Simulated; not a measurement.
# Ge2Nd2Co2, PBE +U: a self-consistent calculation at fixed positions

Program: an electronic-structure code (development build), plane waves with its own PAW datasets. The cell matches entry 1528195 of the Crystallography Open Database, at 0.975 times its volume per atom.

## Input

Lengths are in Å, energies in eV and positions fractional. Keys for the starting density, mixing and convergence are left out.

```yaml
crystal:
  lattice:
    - [4.10456783, 0.0, 0.0]
    - [0.0, 4.10456783, 0.0]
    - [0.0, 0.0, 6.7269306]
  atoms:
    - { symbol: Ge, position: [0.0, 0.5, 0.81] }
    - { symbol: Ge, position: [0.5, 0.0, 0.19] }
    - { symbol: Nd, position: [0.0, 0.5, 0.31] }
    - { symbol: Nd, position: [0.5, 0.0, 0.69] }
    - { symbol: Co, position: [0.0, 0.0, 0.0] }
    - { symbol: Co, position: [0.5, 0.5, 0.0] }
kpoints:
  mp_grid: { grid: [5, 5, 3], shift: [0.5, 0.5, 0.0] }
magnetization:
  spin_polarized: true
scf:
  occupations: { method: fermi_dirac }
hamiltonian:
  pseudopotentials: { kind: paw }
  xc: pbe
  hubbard:
    projectors: all-electron-ortho-atomic
    sites:
      - { species: Co, l: d, u_eff: 6.14 }
      - { species: Nd, l: f, u_eff: 2.43 }
basis:
  ecutwfc: 420
```

## Result

- Free energy: -33500.4176 eV per cell, -5583.4029 eV per atom (its zero depends on the PAW datasets)
- Energy extrapolated to zero smearing: -33500.3608 eV per cell
- Valence electrons: 90
- k-points at the start of the run: 38 (the crystal's symmetry wasn't imposed)
- Spin: collinear
- Total spin moment of the cell: about -6.5 μB

Electrons near each atom are the smooth valence density's integral over a sphere (radii in Å: Ge 1.40, Nd 1.40, Co 1.39). The spheres may overlap, only waves up to 11 Å⁻¹ are summed, and the values aren't ionic charges. The spin moments are the program's own, from other spheres that don't overlap.

| Atom | Electrons | Spin moment, μB |
|---|---|---|
| Ge 1 | 13.35 | 0.02 |
| Ge 2 | 13.35 | 0.03 |
| Nd 3 | 11.64 | -3.09 |
| Nd 4 | 11.64 | -3.09 |
| Co 5 | 16.85 | 1.83 |
| Co 6 | 16.86 | -1.80 |

Long-wave Fourier components of the smooth valence density, as its integral over the cell times exp(-iG·r), in electrons:

| h k l | d, Å | Re | Im |
|---|---|---|---|
| 0 0 1 | 6.727 | 32.6 | 0.00 |
| 0 1 1 | 3.504 | 0.00 | -5.15 |
| 0 1 -1 | 3.504 | 0.01 | 5.14 |
| 1 0 1 | 3.504 | 0.01 | 5.15 |
| 1 0 -1 | 3.504 | 0.01 | -5.15 |
| 0 0 2 | 3.364 | 0.28 | 0.00 |
| 1 1 0 | 2.902 | -6.70 | 0.00 |
| 1 -1 0 | 2.902 | -6.70 | 0.00 |
| 1 1 1 | 2.665 | 21.1 | 0.00 |
| 1 1 -1 | 2.665 | 21.1 | 0.00 |
| 1 -1 1 | 2.665 | 21.1 | 0.00 |
| 1 -1 -1 | 2.665 | 21.1 | 0.00 |
| 0 1 2 | 2.602 | -0.01 | -19.3 |
| 0 1 -2 | 2.602 | -0.01 | 19.3 |

A later search on this cell and these settings reached a lower state, so the state above isn't the ground state. An open f shell has many self-consistent states, and a run often ends in a higher one.
